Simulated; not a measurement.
# Tl4Na8, PBE: a self-consistent calculation at fixed positions

Program: an electronic-structure code (development build), plane waves with its own PAW datasets. The cell is a known structure type with other elements put in, then strained and with its atoms displaced. It was generated, and needn't be a real material.

## Input

Lengths are in Å, energies in eV and positions fractional. Keys for the starting density, mixing and convergence are left out.

```yaml
crystal:
  lattice:
    - [6.150993, 0.041225, 0.035356]
    - [-3.039794, 5.394084, 0.009877]
    - [0.057749, 0.051969, 9.969052]
  atoms:
    - { symbol: Tl, position: [0.332815, 0.673121, 0.053627] }
    - { symbol: Tl, position: [0.669767, 0.351529, 0.557884] }
    - { symbol: Tl, position: [0.311653, 0.679718, 0.43441] }
    - { symbol: Tl, position: [0.666941, 0.339672, 0.932635] }
    - { symbol: Na, position: [0.838097, 0.667324, 0.253269] }
    - { symbol: Na, position: [0.152622, 0.839854, 0.746929] }
    - { symbol: Na, position: [0.332865, 0.168526, 0.250085] }
    - { symbol: Na, position: [0.169443, 0.327677, 0.754516] }
    - { symbol: Na, position: [0.81591, 0.155533, 0.246488] }
    - { symbol: Na, position: [0.662353, 0.824759, 0.752022] }
    - { symbol: Na, position: [0.01322, 0.999944, 0.006485] }
    - { symbol: Na, position: [0.991217, 0.991947, 0.49732] }
kpoints:
  mp_grid: { grid: [4, 4, 2], shift: [0.0, 0.5, 0.0] }
magnetization:
  spin_polarized: false
scf:
  occupations: { method: fermi_dirac }
  lower_state_search: "off"
hamiltonian:
  pseudopotentials: { kind: paw }
  xc: pbe
basis:
  ecutwfc: 420
```

## Result

- Free energy: -57667.4593 eV per cell, -4805.6216 eV per atom (its zero depends on the PAW datasets)
- Energy extrapolated to zero smearing: -57667.3656 eV per cell
- Valence electrons: 124
- k-points at the start of the run: 16
- Spin: not polarised

Electrons near each atom are the smooth valence density's integral over a sphere (radii in Å: Tl 1.40, Na 1.40). The spheres may overlap, only waves up to 11 Å⁻¹ are summed, and the values aren't ionic charges.

| Atom | Electrons |
|---|---|
| Tl 1 | 11.22 |
| Tl 2 | 11.22 |
| Tl 3 | 11.22 |
| Tl 4 | 11.22 |
| Na 5 | 8.31 |
| Na 6 | 8.32 |
| Na 7 | 8.31 |
| Na 8 | 8.31 |
| Na 9 | 8.31 |
| Na 10 | 8.31 |
| Na 11 | 8.31 |
| Na 12 | 8.31 |

Long-wave Fourier components of the smooth valence density, as its integral over the cell times exp(-iG·r), in electrons:

| h k l | d, Å | Re | Im |
|---|---|---|---|
| 0 0 1 | 9.968 | 0.25 | -0.07 |
| 0 1 0 | 5.414 | 3.08 | 2.05 |
| 1 0 0 | 5.378 | 3.98 | -0.30 |
| 1 -1 0 | 5.318 | 2.90 | -3.84 |
| 0 0 2 | 4.984 | -2.01 | 1.92 |
| 0 1 1 | 4.778 | 0.12 | -2.78 |
| 1 0 1 | 4.763 | -1.14 | -1.25 |
| 0 1 -1 | 4.737 | 0.43 | 0.74 |
| 1 0 -1 | 4.704 | -1.52 | -0.77 |
| 1 -1 1 | 4.701 | 0.47 | 4.01 |
| 1 -1 -1 | 4.682 | 1.07 | -0.74 |
| 0 1 2 | 3.686 | -5.78 | 0.28 |
| 1 0 2 | 3.683 | -3.35 | -1.80 |
| 0 1 -2 | 3.648 | -5.32 | 2.56 |

This state isn't known to be the ground state.
